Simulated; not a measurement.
# Y2F2O2, a composed functional: a self-consistent calculation at fixed positions

Program: an electronic-structure code (development build), plane waves with its own PAW datasets. The cell matches entry 2106385 of the Crystallography Open Database, at 0.978 times its volume per atom.

## Input

Lengths are in Å, energies in eV and positions fractional. Keys for the starting density, mixing and convergence are left out.

```yaml
crystal:
  lattice:
    - [3.769103, 0.0, 0.0]
    - [-1.884551, 3.26414, 0.0]
    - [-1.884551, 1.088047, 6.250407]
  atoms:
    - { symbol: "Y", position: [0.2412, 0.7588, 0.7236] }
    - { symbol: "Y", position: [0.7588, 0.2412, 0.2764] }
    - { symbol: F, position: [0.372, 0.628, 0.116] }
    - { symbol: F, position: [0.628, 0.372, 0.884] }
    - { symbol: O, position: [0.117, 0.883, 0.351] }
    - { symbol: O, position: [0.883, 0.117, 0.649] }
kpoints:
  mp_grid: { grid: [6, 6, 3], shift: [0.5, 0.5, 0.0] }
magnetization:
  spin_polarized: false
scf:
  occupations: { method: fermi_dirac, width: 0.0583 }
  lower_state_search: "off"
hamiltonian:
  pseudopotentials: { kind: paw }
  xc: { exchange: { slater: 0.56, rpw86: 0.44 }, correlation: pbesol }
basis:
  ecutwfc: 420
```

## Result

- Free energy: -10313.5390 eV per cell, -1718.9232 eV per atom (its zero depends on the PAW datasets)
- Energy extrapolated to zero smearing: -10313.5390 eV per cell
- Valence electrons: 48
- k-points at the start of the run: 33
- Spin: not polarised

Electrons near each atom are the smooth valence density's integral over a sphere (radii in Å: Y 1.40, F 0.96, O 0.95). The spheres may overlap, only waves up to 11 Å⁻¹ are summed, and the values aren't ionic charges.

| Atom | Electrons |
|---|---|
| Y 1 | 9.04 |
| Y 2 | 9.04 |
| F 3 | 6.73 |
| F 4 | 6.73 |
| O 5 | 5.73 |
| O 6 | 5.73 |

Long-wave Fourier components of the smooth valence density, as its integral over the cell times exp(-iG·r), in electrons:

| h k l | d, Å | Re | Im |
|---|---|---|---|
| 0 0 1 | 6.250 | 0.20 | 0.00 |
| 0 1 0 | 3.216 | -0.12 | 0.00 |
| 1 0 0 | 3.216 | -0.12 | 0.00 |
| 1 -1 -1 | 3.216 | -0.12 | 0.00 |
| 0 0 2 | 3.125 | -12.0 | 0.00 |
| 0 1 1 | 3.083 | -10.3 | 0.00 |
| 1 0 -1 | 3.083 | -10.3 | 0.00 |
| 1 -1 0 | 3.083 | -10.3 | 0.00 |
| 0 1 -1 | 2.679 | -9.55 | 0.00 |
| 1 0 1 | 2.679 | -9.55 | 0.00 |
| 1 -1 -2 | 2.679 | -9.55 | 0.00 |
| 0 1 2 | 2.462 | 1.73 | 0.00 |
| 1 0 -2 | 2.462 | 1.73 | 0.00 |
| 1 -1 1 | 2.462 | 1.73 | 0.00 |

This state isn't known to be the ground state.
